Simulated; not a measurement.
# As2Mn2Si7, r2SCAN: a self-consistent calculation at fixed positions

Program: an electronic-structure code (development build), plane waves with its own PAW datasets. The cell is a known structure type with other elements put in, at an estimated volume. It was generated, and needn't be a real material.

## Input

Lengths are in Å, energies in eV and positions fractional. Keys for the starting density, mixing and convergence are left out.

```yaml
crystal:
  lattice:
    - [3.84222153, 4.9875291, 0.0]
    - [3.84222153, -4.9875291, 0.0]
    - [1.20440903, 0.0, -5.3343961]
  atoms:
    - { symbol: As, position: [0.77188, 0.77188, 0.4066] }
    - { symbol: As, position: [0.22812, 0.22812, 0.5934] }
    - { symbol: Mn, position: [0.69269, 0.30731, 0.0], spin: 4.5 }
    - { symbol: Mn, position: [0.30731, 0.69269, 0.0], spin: 4.5 }
    - { symbol: Si, position: [0.6069, 0.6069, 0.7208] }
    - { symbol: Si, position: [0.3931, 0.3931, 0.2792] }
    - { symbol: Si, position: [0.0, 0.0, 0.5] }
    - { symbol: Si, position: [0.6086, 0.926, 0.2164] }
    - { symbol: Si, position: [0.074, 0.3914, 0.7836] }
    - { symbol: Si, position: [0.3914, 0.074, 0.7836] }
    - { symbol: Si, position: [0.926, 0.6086, 0.2164] }
kpoints:
  mp_grid: { grid: [3, 3, 4], shift: [0.0, 0.0, 0.0] }
magnetization:
  spin_polarized: true
scf:
  occupations: { method: fermi_dirac, width: 0.1182 }
hamiltonian:
  pseudopotentials: { kind: paw }
  xc: r2scan
basis:
  ecutwfc: 500
```

## Result

- Free energy: -21986.6535 eV per cell, -1998.7867 eV per atom (its zero depends on the PAW datasets)
- Energy extrapolated to zero smearing: -21986.5630 eV per cell
- Valence electrons: 88
- k-points at the start of the run: 14
- Spin: collinear
- Total spin moment of the cell: about 5.8 μB

Electrons near each atom are the smooth valence density's integral over a sphere (radii in Å: As 1.40, Mn 1.40, Si 1.40). The spheres may overlap, only waves up to 11 Å⁻¹ are summed, and the values aren't ionic charges. The spin moments are the program's own, from other spheres that don't overlap.

| Atom | Electrons | Spin moment, μB |
|---|---|---|
| As 1 | 15.98 | -0.01 |
| As 2 | 15.98 | -0.01 |
| Mn 3 | 14.49 | 2.99 |
| Mn 4 | 14.49 | 2.99 |
| Si 5 | 3.98 | -0.04 |
| Si 6 | 3.98 | -0.04 |
| Si 7 | 4.37 | 0.09 |
| Si 8 | 3.91 | -0.05 |
| Si 9 | 3.91 | -0.05 |
| Si 10 | 3.91 | -0.05 |
| Si 11 | 3.91 | -0.05 |

Long-wave Fourier components of the smooth valence density, as its integral over the cell times exp(-iG·r), in electrons:

| h k l | d, Å | Re | Im |
|---|---|---|---|
| 0 1 0 | 5.992 | -6.86 | 0.00 |
| 1 0 0 | 5.992 | -6.86 | 0.00 |
| 0 0 1 | 5.334 | 3.42 | 0.00 |
| 1 -1 0 | 4.987 | 9.27 | 0.00 |
| 0 1 1 | 4.386 | 2.34 | 0.00 |
| 1 0 1 | 4.386 | 2.34 | 0.00 |
| 1 1 0 | 3.748 | -2.77 | 0.00 |
| 0 1 -1 | 3.676 | -25.7 | 0.00 |
| 1 0 -1 | 3.676 | -25.7 | 0.00 |
| 1 -1 1 | 3.643 | -38.8 | 0.00 |
| 1 -1 -1 | 3.643 | -38.8 | 0.00 |
| 1 1 1 | 3.444 | 44.7 | 0.00 |
| 1 -2 0 | 3.039 | 20.1 | 0.00 |
| 2 -1 0 | 3.039 | 20.1 | 0.00 |

This state isn't known to be the ground state.
